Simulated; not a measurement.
# Si2Mo2PrC, PBE +U: a self-consistent calculation at fixed positions

Program: an electronic-structure code (development build), plane waves with its own PAW datasets. The cell matches entry 8102954 of the Crystallography Open Database, at 0.972 times its volume per atom.

## Input

Lengths are in Å, energies in eV and positions fractional. Keys for the starting density, mixing and convergence are left out.

```yaml
crystal:
  lattice:
    - [4.17482013, 0.0, 0.0]
    - [0.0, 4.17482013, 0.0]
    - [0.0, 0.0, 5.35913394]
  atoms:
    - { symbol: Si, position: [0.5, 0.5, 0.2788] }
    - { symbol: Si, position: [0.5, 0.5, 0.7212] }
    - { symbol: Mo, position: [0.0, 0.5, 0.0], spin: 2.0 }
    - { symbol: Mo, position: [0.5, 0.0, 0.0], spin: 2.0 }
    - { symbol: Pr, position: [0.0, 0.0, 0.5], spin: 2.0 }
    - { symbol: C, position: [0.0, 0.0, 0.0] }
kpoints:
  mp_grid: { grid: [4, 4, 4], shift: [0.0, 0.0, 0.5] }
magnetization:
  spin_polarized: true
scf:
  occupations: { method: fermi_dirac }
hamiltonian:
  pseudopotentials: { kind: paw }
  xc: pbe
  hubbard:
    projectors: all-electron-ortho-atomic
    sites:
      - { species: Mo, l: d, u_eff: 2.45 }
      - { species: Pr, l: f, u_eff: 4.51 }
basis:
  ecutwfc: 420
```

## Result

- Free energy: -18365.3957 eV per cell, -3060.8993 eV per atom (its zero depends on the PAW datasets)
- Energy extrapolated to zero smearing: -18365.3511 eV per cell
- Valence electrons: 53
- k-points at the start of the run: 32 (the crystal's symmetry wasn't imposed)
- Spin: collinear
- Total spin moment of the cell: about 2.0 μB

Electrons near each atom are the smooth valence density's integral over a sphere (radii in Å: Si 1.40, Mo 1.40, Pr 1.40, C 1.06). The spheres may overlap, only waves up to 11 Å⁻¹ are summed, and the values aren't ionic charges. The spin moments are the program's own, from other spheres that don't overlap.

| Atom | Electrons | Spin moment, μB |
|---|---|---|
| Si 1 | 3.73 | -0.01 |
| Si 2 | 3.73 | -0.01 |
| Mo 3 | 13.09 | 0.00 |
| Mo 4 | 13.09 | -0.05 |
| Pr 5 | 10.45 | 1.95 |
| C 6 | 4.04 | 0.00 |

Long-wave Fourier components of the smooth valence density, as its integral over the cell times exp(-iG·r), in electrons:

| h k l | d, Å | Re | Im |
|---|---|---|---|
| 0 0 1 | 5.359 | 15.7 | 0.00 |
| 0 1 0 | 4.175 | 6.89 | 0.00 |
| 1 0 0 | 4.175 | 6.89 | 0.00 |
| 0 1 1 | 3.293 | -3.29 | 0.00 |
| 0 1 -1 | 3.293 | -3.29 | 0.00 |
| 1 0 1 | 3.293 | -3.29 | 0.00 |
| 1 0 -1 | 3.293 | -3.28 | 0.00 |
| 1 1 0 | 2.952 | -5.36 | 0.00 |
| 1 -1 0 | 2.952 | -5.36 | 0.00 |
| 0 0 2 | 2.680 | 18.9 | 0.00 |
| 1 1 1 | 2.586 | -15.6 | 0.00 |
| 1 1 -1 | 2.586 | -15.6 | 0.00 |
| 1 -1 1 | 2.586 | -15.6 | 0.00 |
| 1 -1 -1 | 2.586 | -15.6 | 0.00 |

This state isn't known to be the ground state. An open f shell has many self-consistent states, and a run often ends in a higher one.
